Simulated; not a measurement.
# O6Yb2Li2, PBE: a self-consistent calculation at fixed positions

Program: an electronic-structure code (development build), plane waves with its own PAW datasets. The cell is a known structure type with other elements put in, at an estimated volume. It was generated, and needn't be a real material.

## Input

Lengths are in Å, energies in eV and positions fractional. Keys for the starting density, mixing and convergence are left out.

```yaml
crystal:
  lattice:
    - [5.41536375, 0.0, 0.0]
    - [-2.70768238, 4.68984713, 0.0]
    - [0.0, -3.1265614, 4.74265401]
  atoms:
    - { symbol: O, position: [0.1243, 0.4999, 0.2499] }
    - { symbol: O, position: [0.75, 0.8743, 0.2499] }
    - { symbol: O, position: [0.3756, 0.1256, 0.2499] }
    - { symbol: O, position: [0.25, 0.1256, 0.7499] }
    - { symbol: O, position: [0.8756, 0.4999, 0.7499] }
    - { symbol: O, position: [0.6243, 0.8743, 0.7499] }
    - { symbol: Yb, position: [0.0, 0.0, 0.0], spin: 0.55 }
    - { symbol: Yb, position: [0.5, 0.0, 0.5], spin: -4.0 }
    - { symbol: Li, position: [0.25, 0.5, 0.75] }
    - { symbol: Li, position: [0.75, 0.5, 0.25] }
kpoints:
  mp_grid: { grid: [4, 5, 4], shift: [0.5, 0.5, 0.0] }
magnetization:
  spin_polarized: true
scf:
  occupations: { method: fermi_dirac, width: 0.0447 }
  lower_state_search: "off"
hamiltonian:
  pseudopotentials: { kind: paw }
  xc: pbe
total_charge: 2
basis:
  ecutwfc: 420
```

## Result

- Free energy: -31419.1972 eV per cell, -3141.9197 eV per atom (its zero depends on the PAW datasets)
- Valence electrons: 88
- Spin: collinear
- Total spin moment of the cell: about -8.0 μB

Electrons near each atom are the smooth valence density's integral over a sphere (radii in Å: O 0.95, Yb 1.40, Li 1.40). The spheres may overlap, only waves up to 11 Å⁻¹ are summed, and the values aren't ionic charges. The spin moments are the program's own, from other spheres that don't overlap.

| Atom | Electrons | Spin moment, μB |
|---|---|---|
| O 1 | 5.47 | -0.85 |
| O 2 | 5.47 | -0.85 |
| O 3 | 5.47 | -0.85 |
| O 4 | 5.47 | -0.85 |
| O 5 | 5.47 | -0.85 |
| O 6 | 5.47 | -0.85 |
| Yb 7 | 22.53 | -1.19 |
| Yb 8 | 22.53 | -1.19 |
| Li 9 | 2.90 | -0.01 |
| Li 10 | 2.90 | -0.01 |

Long-wave Fourier components of the smooth valence density, as its integral over the cell times exp(-iG·r), in electrons:

| h k l | d, Å | Re | Im |
|---|---|---|---|
| 0 1 0 | 3.916 | 37.0 | 0.00 |
| 1 0 -1 | 3.916 | 37.0 | 0.00 |
| 1 -1 1 | 3.916 | 37.0 | 0.00 |
| 0 1 -2 | 2.834 | 31.6 | 0.01 |
| 1 0 1 | 2.834 | 31.6 | -0.01 |
| 1 -1 -1 | 2.834 | 31.6 | 0.01 |
| 1 1 -1 | 2.708 | 22.3 | 0.00 |
| 1 -2 1 | 2.708 | 22.3 | 0.00 |
| 2 -1 0 | 2.708 | 22.3 | 0.00 |
| 0 0 2 | 2.371 | 2.31 | -0.03 |
| 1 1 0 | 2.351 | -17.4 | -0.01 |
| 1 -2 2 | 2.351 | -17.4 | -0.01 |
| 2 -1 1 | 2.351 | 17.4 | 0.01 |
| 2 -1 -1 | 2.351 | -17.4 | 0.01 |

This state isn't known to be the ground state.
